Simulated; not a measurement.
# CmAs, PBE: a self-consistent calculation at fixed positions

Program: an electronic-structure code (development build), plane waves with its own PAW datasets. The cell matches entry 1008976 of the Crystallography Open Database, at 1.014 times its volume per atom.

## Input

Lengths are in Å, energies in eV and positions fractional. Keys for the starting density, mixing and convergence are left out.

```yaml
crystal:
  lattice:
    - [0.0, 2.964142, 2.964142]
    - [2.964142, 0.0, 2.964142]
    - [2.964142, 2.964142, 0.0]
  atoms:
    - { symbol: Cm, position: [0.5, 0.5, 0.5] }
    - { symbol: As, position: [0.0, 0.0, 0.0] }
kpoints:
  mp_grid: { grid: [5, 5, 5], shift: [0.0, 0.0, 0.0] }
magnetization:
  spin_polarized: false
scf:
  occupations: { method: fermi_dirac }
  lower_state_search: "off"
hamiltonian:
  pseudopotentials: { kind: paw }
  xc: pbe
basis:
  ecutwfc: 420
```

## Result

- Free energy: -21048.3992 eV per cell, -10524.1996 eV per atom (its zero depends on the PAW datasets)
- Energy extrapolated to zero smearing: -21048.0524 eV per cell
- Valence electrons: 33
- k-points at the start of the run: 10
- Spin: not polarised

Electrons near each atom are the smooth valence density's integral over a sphere (radii in Å: Cm 1.40, As 1.40). The spheres may overlap, only waves up to 11 Å⁻¹ are summed, and the values aren't ionic charges.

| Atom | Electrons |
|---|---|
| Cm 1 | 15.40 |
| As 2 | 14.17 |

Long-wave Fourier components of the smooth valence density, as its integral over the cell times exp(-iG·r), in electrons:

| h k l | d, Å | Re | Im |
|---|---|---|---|
| 0 0 1 | 3.423 | 0.10 | 0.00 |
| 0 1 0 | 3.423 | 0.10 | 0.00 |
| 1 0 0 | 3.423 | 0.10 | 0.00 |
| 1 1 1 | 3.423 | 0.10 | 0.00 |
| 0 1 1 | 2.964 | 19.5 | 0.00 |
| 1 0 1 | 2.964 | 19.5 | 0.00 |
| 1 1 0 | 2.964 | 19.5 | 0.00 |
| 1 2 1 | 2.096 | 13.4 | 0.00 |
| 2 1 1 | 2.096 | 13.4 | 0.00 |
| 0 1 -1 | 2.096 | 13.4 | 0.00 |
| 1 0 -1 | 2.096 | 13.4 | 0.00 |
| 1 1 2 | 2.096 | 13.4 | 0.00 |
| 1 -1 0 | 2.096 | 13.4 | 0.00 |
| 0 1 2 | 1.787 | 1.88 | 0.00 |

This state isn't known to be the ground state.
